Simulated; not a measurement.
# K4F12Co4, RPBE: a self-consistent calculation at fixed positions

Program: an electronic-structure code (development build), plane waves with its own PAW datasets. The cell is disordered. It was generated, and needn't be a real material.

## Input

Lengths are in Å, energies in eV and positions fractional. Keys for the starting density, mixing and convergence are left out.

```yaml
crystal:
  lattice:
    - [7.092265, 1.010253, -0.071183]
    - [-0.109403, 5.969176, 0.218558]
    - [-0.646868, -0.384527, 7.005196]
  atoms:
    - { symbol: K, position: [0.844208, 0.867337, 0.457668] }
    - { symbol: K, position: [0.277234, 0.577254, 0.390866] }
    - { symbol: K, position: [0.143719, 0.362467, 0.804775] }
    - { symbol: K, position: [0.490934, 0.047602, 0.100574] }
    - { symbol: F, position: [0.879451, 0.547081, 0.986111] }
    - { symbol: F, position: [0.572377, 0.149536, 0.564908] }
    - { symbol: F, position: [0.703806, 0.251191, 0.805797] }
    - { symbol: F, position: [0.825373, 0.817918, 0.009143] }
    - { symbol: F, position: [0.494439, 0.37742, 0.681978] }
    - { symbol: F, position: [0.704768, 0.58145, 0.120161] }
    - { symbol: F, position: [0.378841, 0.044971, 0.668768] }
    - { symbol: F, position: [0.557659, 0.442322, 0.943094] }
    - { symbol: F, position: [0.317419, 0.114649, 0.43771] }
    - { symbol: F, position: [0.508242, 0.838761, 0.563886] }
    - { symbol: F, position: [0.474581, 0.614601, 0.117163] }
    - { symbol: F, position: [0.077676, 0.014516, 0.250639] }
    - { symbol: Co, position: [0.695408, 0.599231, 0.743465] }
    - { symbol: Co, position: [0.953172, 0.338339, 0.211221] }
    - { symbol: Co, position: [0.127508, 0.818627, 0.010938] }
    - { symbol: Co, position: [0.678598, 0.385944, 0.398309] }
kpoints:
  mp_grid: { grid: [3, 3, 3], shift: [0.0, 0.0, 0.0] }
magnetization:
  spin_polarized: false
scf:
  occupations: { method: fermi_dirac }
  lower_state_search: "off"
hamiltonian:
  pseudopotentials: { kind: paw }
  xc: rpbe
basis:
  ecutwfc: 420
```

## Result

- Free energy: -36377.9256 eV per cell, -1818.8963 eV per atom (its zero depends on the PAW datasets)
- Energy extrapolated to zero smearing: -36377.2749 eV per cell
- Valence electrons: 188
- k-points at the start of the run: 14
- Spin: not polarised

Electrons near each atom are the smooth valence density's integral over a sphere (radii in Å: K 1.40, F 0.96, Co 1.39). The spheres may overlap, only waves up to 11 Å⁻¹ are summed, and the values aren't ionic charges.

| Atom | Electrons |
|---|---|
| K 1 | 7.90 |
| K 2 | 7.92 |
| K 3 | 7.88 |
| K 4 | 7.85 |
| F 5 | 6.81 |
| F 6 | 6.68 |
| F 7 | 6.67 |
| F 8 | 6.72 |
| F 9 | 6.73 |
| F 10 | 6.77 |
| F 11 | 6.67 |
| F 12 | 6.70 |
| F 13 | 6.64 |
| F 14 | 6.68 |
| F 15 | 6.70 |
| F 16 | 6.68 |
| Co 17 | 16.34 |
| Co 18 | 16.33 |
| Co 19 | 16.06 |
| Co 20 | 16.17 |

Long-wave Fourier components of the smooth valence density, as its integral over the cell times exp(-iG·r), in electrons:

| h k l | d, Å | Re | Im |
|---|---|---|---|
| 1 0 0 | 7.069 | -15.8 | 28.7 |
| 0 0 1 | 7.004 | 8.69 | -6.72 |
| 0 1 0 | 5.929 | -25.0 | -3.77 |
| 1 0 -1 | 5.266 | 32.5 | 24.8 |
| 1 1 0 | 4.841 | 9.15 | -24.7 |
| 1 0 1 | 4.728 | 20.0 | -25.8 |
| 0 1 -1 | 4.533 | -7.19 | 25.5 |
| 0 1 1 | 4.518 | -14.0 | 18.6 |
| 1 -1 0 | 4.294 | 2.21 | -41.0 |
| 1 1 -1 | 4.132 | 16.2 | 9.62 |
| 1 1 1 | 3.848 | -5.41 | -18.3 |
| 1 -1 -1 | 3.768 | -8.26 | -16.8 |
| 1 -1 1 | 3.562 | 14.2 | 3.49 |
| 2 0 0 | 3.535 | 0.33 | -19.5 |

This state isn't known to be the ground state.
